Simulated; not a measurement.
# LiRhF6, revPBE with spin-orbit coupling: a self-consistent calculation at fixed positions

Program: an electronic-structure code (development build), plane waves with its own PAW datasets. The cell is strained, with displaced atoms. It was generated, and needn't be a real material.

## Input

Lengths are in Å, energies in eV and positions fractional. Keys for the starting density, mixing and convergence are left out.

```yaml
crystal:
  lattice:
    - [2.570597, 4.357083, 0.022286]
    - [-2.525111, 4.330822, -0.07091]
    - [0.068741, -2.921242, 4.629423]
  atoms:
    - { symbol: Li, position: [0.476909, 0.502212, 0.487978] }
    - { symbol: Rh, position: [0.023833, 0.972691, 0.993094], spin: 1, spin_axis: [0.01256, -0.53361, 0.84564] }
    - { symbol: F, position: [0.277108, 0.852743, 0.753604] }
    - { symbol: F, position: [0.606587, 0.236255, 0.758319] }
    - { symbol: F, position: [0.874316, 0.655688, 0.767765] }
    - { symbol: F, position: [0.768424, 0.105627, 0.248422] }
    - { symbol: F, position: [0.360903, 0.720661, 0.227023] }
    - { symbol: F, position: [0.123892, 0.340433, 0.227903] }
kpoints:
  mp_grid: { grid: [4, 4, 4], shift: [0.5, 0.0, 0.5] }
magnetization:
  noncollinear: true
  spin_orbit: true
scf:
  occupations: { method: cold, width: 0.1048 }
hamiltonian:
  pseudopotentials: { kind: paw_fr }
  xc: revpbe
basis:
  ecutwfc: 420
```

## Result

- Free energy: -11471.9249 eV per cell, -1433.9906 eV per atom (its zero depends on the PAW datasets)
- Energy extrapolated to zero smearing: -11471.9269 eV per cell
- Valence electrons: 62
- k-points at the start of the run: 64
- Spin: spinor wavefunctions
- Total spin moment of the cell: about (1.8, 0.5, 0.5) μB

Electrons near each atom are the smooth valence density's integral over a sphere (radii in Å: Li 1.40, Rh 1.40, F 0.96). The spheres may overlap, only waves up to 11 Å⁻¹ are summed, and the values aren't ionic charges. The spin moments are the program's own, under a smooth weight round each atom that overlaps its neighbours', so an atom can show some of a neighbour's spin and they needn't add up to the total.

| Atom | Electrons | Spin moment (x, y, z), μB |
|---|---|---|
| Li 1 | 3.59 | 0.02, 0.01, 0.01 |
| Rh 2 | 17.10 | 1.00, 0.25, 0.29 |
| F 3 | 6.68 | 0.14, 0.04, 0.04 |
| F 4 | 6.61 | 0.10, 0.02, 0.03 |
| F 5 | 6.74 | 0.33, 0.08, 0.10 |
| F 6 | 6.64 | 0.11, 0.03, 0.03 |
| F 7 | 6.68 | 0.15, 0.04, 0.05 |
| F 8 | 6.71 | 0.28, 0.07, 0.08 |

Long-wave Fourier components of the smooth valence density, as the integral over the cell of the density times exp(-iG·r), in electrons:

| h k l | d, Å | Re | Im |
|---|---|---|---|
| 0 0 1 | 4.611 | 14.1 | 0.48 |
| 1 0 0 | 4.237 | 10.0 | -3.00 |
| 1 1 -1 | 4.158 | 11.9 | 1.40 |
| 0 1 0 | 4.126 | 11.6 | 3.08 |
| 0 1 -1 | 3.760 | 19.5 | 1.43 |
| 1 0 -1 | 3.678 | 18.5 | -0.10 |
| 1 1 0 | 3.660 | 18.9 | 2.29 |
| 1 0 1 | 2.757 | 7.32 | -3.48 |
| 1 1 -2 | 2.720 | 8.09 | -1.61 |
| 0 1 1 | 2.665 | 4.54 | 2.81 |
| 1 -1 0 | 2.546 | -1.30 | -0.40 |
| 2 1 -1 | 2.529 | -3.23 | -0.41 |
| 1 2 -1 | 2.506 | -4.42 | -0.89 |
| 0 1 -2 | 2.378 | 5.90 | -0.09 |

This state isn't known to be the ground state.
